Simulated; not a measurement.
# Th2Pb2, PBE: a self-consistent calculation at fixed positions

Program: an electronic-structure code (development build), plane waves with its own PAW datasets. The cell matches entry 2310898 of the Crystallography Open Database, at 1.024 times its volume per atom.

## Input

Lengths are in Å, energies in eV and positions fractional. Keys for the starting density, mixing and convergence are left out.

```yaml
crystal:
  lattice:
    - [0.0, 4.580528, 0.0]
    - [4.580528, 0.0, 0.0]
    - [2.290264, 2.290264, -5.688119]
  atoms:
    - { symbol: Th, position: [0.0, 0.0, 0.0] }
    - { symbol: Th, position: [0.75, 0.25, 0.5] }
    - { symbol: Pb, position: [0.5, 0.5, 0.0] }
    - { symbol: Pb, position: [0.25, 0.75, 0.5] }
kpoints:
  mp_grid: { grid: [4, 4, 3], shift: [0.5, 0.5, 0.0] }
magnetization:
  spin_polarized: false
scf:
  occupations: { method: fermi_dirac }
  lower_state_search: "off"
hamiltonian:
  pseudopotentials: { kind: paw }
  xc: pbe
basis:
  ecutwfc: 420
```

## Result

- Free energy: -50281.0372 eV per cell, -12570.2593 eV per atom (its zero depends on the PAW datasets)
- Energy extrapolated to zero smearing: -50280.9512 eV per cell
- Valence electrons: 52
- k-points at the start of the run: 16
- Spin: not polarised

Electrons near each atom are the smooth valence density's integral over a sphere (radii in Å: Th 1.40, Pb 1.40). The spheres may overlap, only waves up to 11 Å⁻¹ are summed, and the values aren't ionic charges.

| Atom | Electrons |
|---|---|
| Th 1 | 8.56 |
| Th 2 | 8.56 |
| Pb 3 | 12.20 |
| Pb 4 | 12.20 |

Long-wave Fourier components of the smooth valence density, as its integral over the cell times exp(-iG·r), in electrons:

| h k l | d, Å | Re | Im |
|---|---|---|---|
| 0 1 0 | 4.249 | -3.49 | 3.49 |
| 0 1 1 | 4.249 | -3.48 | -3.48 |
| 1 0 0 | 4.249 | -3.49 | -3.49 |
| 1 0 1 | 4.249 | -3.48 | 3.48 |
| 0 1 2 | 2.921 | -3.80 | 3.80 |
| 0 1 -1 | 2.921 | -3.80 | -3.80 |
| 1 0 2 | 2.921 | -3.80 | -3.80 |
| 1 0 -1 | 2.921 | -3.80 | 3.80 |
| 0 0 2 | 2.844 | 21.0 | 0.00 |
| 1 1 0 | 2.815 | 20.4 | 0.00 |
| 1 1 2 | 2.815 | 20.4 | 0.00 |
| 1 -1 1 | 2.815 | 20.4 | 0.00 |
| 1 -1 -1 | 2.815 | 20.4 | 0.00 |
| 0 2 1 | 2.290 | 14.2 | 0.00 |

This state isn't known to be the ground state.
